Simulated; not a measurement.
# Ag5Ba2LaS6, r2SCAN: a self-consistent calculation at fixed positions

Program: an electronic-structure code (development build), plane waves with its own PAW datasets. The cell is a slab in vacuum. It was generated, and needn't be a real material.

## Input

Lengths are in Å, energies in eV and positions fractional. Keys for the starting density, mixing and convergence are left out.

```yaml
crystal:
  lattice:
    - [4.355258, 0.0, 0.0]
    - [-2.186056, 12.982736, 0.0]
    - [0.0, 0.0, 21.88836594]
  atoms:
    - { symbol: Ag, position: [0.714131, 0.469907, 0.6046272] }
    - { symbol: Ag, position: [0.836645, 0.82796, 0.44891266] }
    - { symbol: Ag, position: [0.985544, 0.014208, 0.38833415] }
    - { symbol: Ba, position: [0.961204, 0.932475, 0.61166585] }
    - { symbol: Ba, position: [0.658708, 0.358985, 0.44879838] }
    - { symbol: La, position: [0.219708, 0.651206, 0.52220417] }
    - { symbol: S, position: [0.003583, 0.170592, 0.45745133] }
    - { symbol: S, position: [0.483344, 0.118182, 0.60160931] }
    - { symbol: S, position: [0.744255, 0.675556, 0.60419505] }
    - { symbol: S, position: [0.766529, 0.635041, 0.43648824] }
    - { symbol: Ag, position: [0.149001, 0.229854, 0.57021254] }
    - { symbol: Ag, position: [0.427552, 0.062451, 0.50031393] }
    - { symbol: S, position: [0.194686, 0.443079, 0.55331308] }
    - { symbol: S, position: [0.332465, 0.863664, 0.52027772] }
kpoints:
  mp_grid: { grid: [4, 2, 1], shift: [0.5, 0.5, 0.0] }
magnetization:
  spin_polarized: false
scf:
  occupations: { method: methfessel_paxton, width: 0.0144 }
  lower_state_search: "off"
hamiltonian:
  pseudopotentials: { kind: paw }
  xc: r2scan
efield:
  axis: 3
  dipole_correction: true
  amplitude: 0.06
basis:
  ecutwfc: 500
```

## Result

- Free energy: -61658.7757 eV per cell, -4404.1983 eV per atom (its zero depends on the PAW datasets)
- Energy extrapolated to zero smearing: -61658.7757 eV per cell
- Valence electrons: 162
- k-points at the start of the run: 4
- Spin: not polarised

Electrons near each atom are the smooth valence density's integral over a sphere (radii in Å: Ag 1.40, Ba 1.40, La 1.40, S 1.32). The spheres may overlap, only waves up to 11 Å⁻¹ are summed, and the values aren't ionic charges.

| Atom | Electrons |
|---|---|
| Ag 1 | 18.00 |
| Ag 2 | 17.96 |
| Ag 3 | 17.88 |
| Ba 4 | 7.36 |
| Ba 5 | 7.29 |
| La 6 | 8.24 |
| S 7 | 5.28 |
| S 8 | 5.43 |
| S 9 | 5.32 |
| S 10 | 5.33 |
| Ag 11 | 18.02 |
| Ag 12 | 18.11 |
| S 13 | 5.39 |
| S 14 | 5.39 |

Long-wave Fourier components of the smooth valence density, as its integral over the cell times exp(-iG·r), in electrons:

| h k l | d, Å | Re | Im |
|---|---|---|---|
| 0 0 1 | 21.888 | -143 | 12.2 |
| 0 1 0 | 12.983 | 23.9 | -6.24 |
| 0 1 1 | 11.166 | -13.1 | -12.7 |
| 0 1 -1 | 11.166 | -29.2 | 23.2 |
| 0 0 2 | 10.944 | 92.9 | -18.2 |
| 0 1 2 | 8.368 | -0.20 | 25.7 |
| 0 1 -2 | 8.368 | 30.0 | -30.6 |
| 0 0 3 | 7.296 | -34.4 | 15.5 |
| 0 2 0 | 6.491 | 16.3 | -5.03 |
| 0 1 3 | 6.361 | 10.9 | -28.4 |
| 0 1 -3 | 6.361 | -28.9 | 25.2 |
| 0 2 1 | 6.223 | -9.55 | 3.51 |
| 0 2 -1 | 6.223 | -11.7 | 6.50 |
| 0 2 2 | 5.583 | -6.22 | -3.12 |

This state isn't known to be the ground state.
